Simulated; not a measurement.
# Bi2O2I2, r2SCAN: a self-consistent calculation at fixed positions

Program: an electronic-structure code (development build), plane waves with its own PAW datasets. The cell is strained, with displaced atoms. It was generated, and needn't be a real material.

## Input

Lengths are in Å, energies in eV and positions fractional. Keys for the starting density, mixing and convergence are left out.

```yaml
crystal:
  lattice:
    - [4.092198, -0.00197, -0.000556]
    - [-0.00197, 4.067124, -0.015511]
    - [-0.001275, -0.035554, 9.346808]
  atoms:
    - { symbol: Bi, position: [0.250793, 0.264047, 0.12908] }
    - { symbol: Bi, position: [0.752391, 0.762809, 0.854928] }
    - { symbol: O, position: [0.245367, 0.74434, 0.995556] }
    - { symbol: O, position: [0.7586, 0.248886, 0.002756] }
    - { symbol: I, position: [0.258155, 0.230066, 0.659471] }
    - { symbol: I, position: [0.753644, 0.757733, 0.332597] }
kpoints:
  mp_grid: { grid: [5, 5, 2], shift: [0.5, 0.5, 0.0] }
magnetization:
  spin_polarized: false
scf:
  occupations: { method: cold, width: 0.0664 }
  lower_state_search: "off"
hamiltonian:
  pseudopotentials: { kind: paw }
  xc: r2scan
basis:
  ecutwfc: 500
```

## Result

- Free energy: -41016.1829 eV per cell, -6836.0305 eV per atom (its zero depends on the PAW datasets)
- Energy extrapolated to zero smearing: -41016.1829 eV per cell
- Valence electrons: 76
- k-points at the start of the run: 26
- Spin: not polarised

Electrons near each atom are the smooth valence density's integral over a sphere (radii in Å: Bi 1.40, O 0.95, I 1.40). The spheres may overlap, only waves up to 11 Å⁻¹ are summed, and the values aren't ionic charges.

| Atom | Electrons |
|---|---|
| Bi 1 | 12.52 |
| Bi 2 | 12.47 |
| O 3 | 5.61 |
| O 4 | 5.61 |
| I 5 | 15.09 |
| I 6 | 15.09 |

Long-wave Fourier components of the smooth valence density, as its integral over the cell times exp(-iG·r), in electrons:

| h k l | d, Å | Re | Im |
|---|---|---|---|
| 0 0 1 | 9.347 | 13.0 | 0.51 |
| 0 0 2 | 4.673 | -5.04 | -0.81 |
| 1 0 0 | 4.092 | 0.17 | 0.02 |
| 0 1 0 | 4.067 | 1.95 | 0.10 |
| 1 0 -1 | 3.749 | -5.66 | 0.37 |
| 1 0 1 | 3.748 | 6.99 | -0.84 |
| 0 1 -1 | 3.740 | -7.17 | -2.21 |
| 0 1 1 | 3.719 | 4.48 | 1.67 |
| 0 0 3 | 3.115 | 16.3 | -0.39 |
| 0 1 -2 | 3.080 | 33.3 | -3.06 |
| 1 0 -2 | 3.079 | 34.1 | -3.33 |
| 1 0 2 | 3.078 | -33.1 | -1.64 |
| 0 1 2 | 3.056 | -35.1 | -1.96 |
| 1 -1 0 | 2.886 | 25.5 | -0.06 |

This state isn't known to be the ground state.
